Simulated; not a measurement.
# O2Pd2, LDA with spin-orbit coupling: a self-consistent calculation at fixed positions

Program: an electronic-structure code (development build), plane waves with its own PAW datasets. The cell is strained, with displaced atoms. It was generated, and needn't be a real material.

## Input

Lengths are in Å, energies in eV and positions fractional. Keys for the starting density, mixing and convergence are left out.

```yaml
crystal:
  lattice:
    - [2.957367, 0.020894, 0.017265]
    - [0.020894, 2.938136, 0.030266]
    - [0.030357, 0.053215, 5.090173]
  atoms:
    - { symbol: O, position: [0.9617, 0.036168, 0.224329] }
    - { symbol: O, position: [0.94049, 0.090169, 0.749965] }
    - { symbol: Pd, position: [0.476427, 0.890646, 0.003136], spin: 1, spin_axis: [0.00596, 0.01045, 0.99993] }
    - { symbol: Pd, position: [0.040271, 0.594104, 0.45642], spin: 1, spin_axis: [0.00596, 0.01045, 0.99993] }
kpoints:
  mp_grid: { grid: [6, 6, 4], shift: [0.5, 0.5, 0.0] }
magnetization:
  noncollinear: true
  spin_orbit: true
scf:
  occupations: { method: fermi_dirac }
hamiltonian:
  pseudopotentials: { kind: paw_fr }
  xc: lda
basis:
  ecutwfc: 420
```

## Result

- Free energy: -14798.3306 eV per cell, -3699.5826 eV per atom (its zero depends on the PAW datasets)
- Energy extrapolated to zero smearing: -14798.3110 eV per cell
- Valence electrons: 48
- k-points at the start of the run: 144
- Spin: spinor wavefunctions, with every site's spin moment under 0.01 μB

Electrons near each atom are the smooth valence density's integral over a sphere (radii in Å: O 0.95, Pd 1.40). The spheres may overlap, only waves up to 11 Å⁻¹ are summed, and the values aren't ionic charges.

| Atom | Electrons |
|---|---|
| O 1 | 5.91 |
| O 2 | 5.63 |
| Pd 3 | 17.95 |
| Pd 4 | 18.00 |

Long-wave Fourier components of the smooth valence density, as the integral over the cell of the density times exp(-iG·r), in electrons:

| h k l | d, Å | Re | Im |
|---|---|---|---|
| 0 0 1 | 5.089 | 1.42 | -4.29 |
| 1 0 0 | 2.957 | 7.78 | -1.92 |
| 0 1 0 | 2.937 | 7.02 | 10.2 |
| 1 0 1 | 2.570 | -20.0 | -1.47 |
| 0 1 1 | 2.567 | 19.3 | 2.41 |
| 0 0 2 | 2.545 | 11.1 | 3.60 |
| 1 0 -1 | 2.544 | -17.3 | 3.49 |
| 0 1 -1 | 2.522 | 13.3 | -0.98 |
| 1 1 0 | 2.099 | -4.30 | -0.54 |
| 1 -1 0 | 2.070 | -9.38 | 5.27 |
| 1 1 1 | 1.956 | 2.11 | -9.09 |
| 0 1 2 | 1.943 | -6.67 | 5.79 |
| 1 0 2 | 1.940 | -5.39 | -1.21 |
| 1 1 -1 | 1.925 | -1.68 | -11.5 |

This state isn't known to be the ground state.
